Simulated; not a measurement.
# SrSnHSi, PBE: a self-consistent calculation at fixed positions

Program: an electronic-structure code (development build), plane waves with its own PAW datasets. The cell is a known structure type with other elements put in, then strained and with its atoms displaced. It was generated, and needn't be a real material.

## Input

Lengths are in Å, energies in eV and positions fractional. Keys for the starting density, mixing and convergence are left out.

```yaml
crystal:
  lattice:
    - [2.155793, 3.899027, 0.093237]
    - [-1.986694, 3.801398, 0.059361]
    - [0.040463, 0.105234, 5.347236]
  atoms:
    - { symbol: Sr, position: [0.985093, 0.995254, 0.996918] }
    - { symbol: Sn, position: [0.693503, 0.634908, 0.566606] }
    - { symbol: H, position: [0.660244, 0.662327, 0.929404] }
    - { symbol: Si, position: [0.318137, 0.339216, 0.438195] }
kpoints:
  mp_grid: { grid: [5, 5, 4], shift: [0.0, 0.5, 0.0] }
magnetization:
  spin_polarized: false
scf:
  occupations: { method: fermi_dirac, width: 0.1234 }
  lower_state_search: "off"
hamiltonian:
  pseudopotentials: { kind: paw }
  xc: pbe
basis:
  ecutwfc: 420
```

## Result

- Free energy: -10220.3069 eV per cell, -2555.0767 eV per atom (its zero depends on the PAW datasets)
- Energy extrapolated to zero smearing: -10220.2673 eV per cell
- Valence electrons: 29
- k-points at the start of the run: 51
- Spin: not polarised

Electrons near each atom are the smooth valence density's integral over a sphere (radii in Å: Sr 1.40, Sn 1.40, H 0.66, Si 1.40). The spheres may overlap, only waves up to 11 Å⁻¹ are summed, and the values aren't ionic charges.

| Atom | Electrons |
|---|---|
| Sr 1 | 8.05 |
| Sn 2 | 12.48 |
| H 3 | 0.66 |
| Si 4 | 3.34 |

Long-wave Fourier components of the smooth valence density, as its integral over the cell times exp(-iG·r), in electrons:

| h k l | d, Å | Re | Im |
|---|---|---|---|
| 0 0 1 | 5.344 | -4.79 | 4.11 |
| 1 1 0 | 3.845 | -0.16 | -7.07 |
| 1 0 0 | 3.715 | 1.19 | 8.58 |
| 0 1 0 | 3.578 | -2.02 | 6.42 |
| 1 1 1 | 3.180 | 12.7 | 4.50 |
| 1 0 1 | 3.097 | 3.62 | -6.18 |
| 1 1 -1 | 3.065 | 4.94 | 7.14 |
| 1 0 -1 | 3.006 | 11.0 | -4.05 |
| 0 1 1 | 2.981 | 6.58 | -6.02 |
| 0 1 -1 | 2.965 | 12.6 | -2.00 |
| 0 0 2 | 2.672 | 9.75 | -4.42 |
| 1 1 2 | 2.235 | -2.87 | -1.43 |
| 2 1 0 | 2.225 | 9.60 | -0.08 |
| 1 0 2 | 2.203 | 5.17 | 5.57 |

This state isn't known to be the ground state.
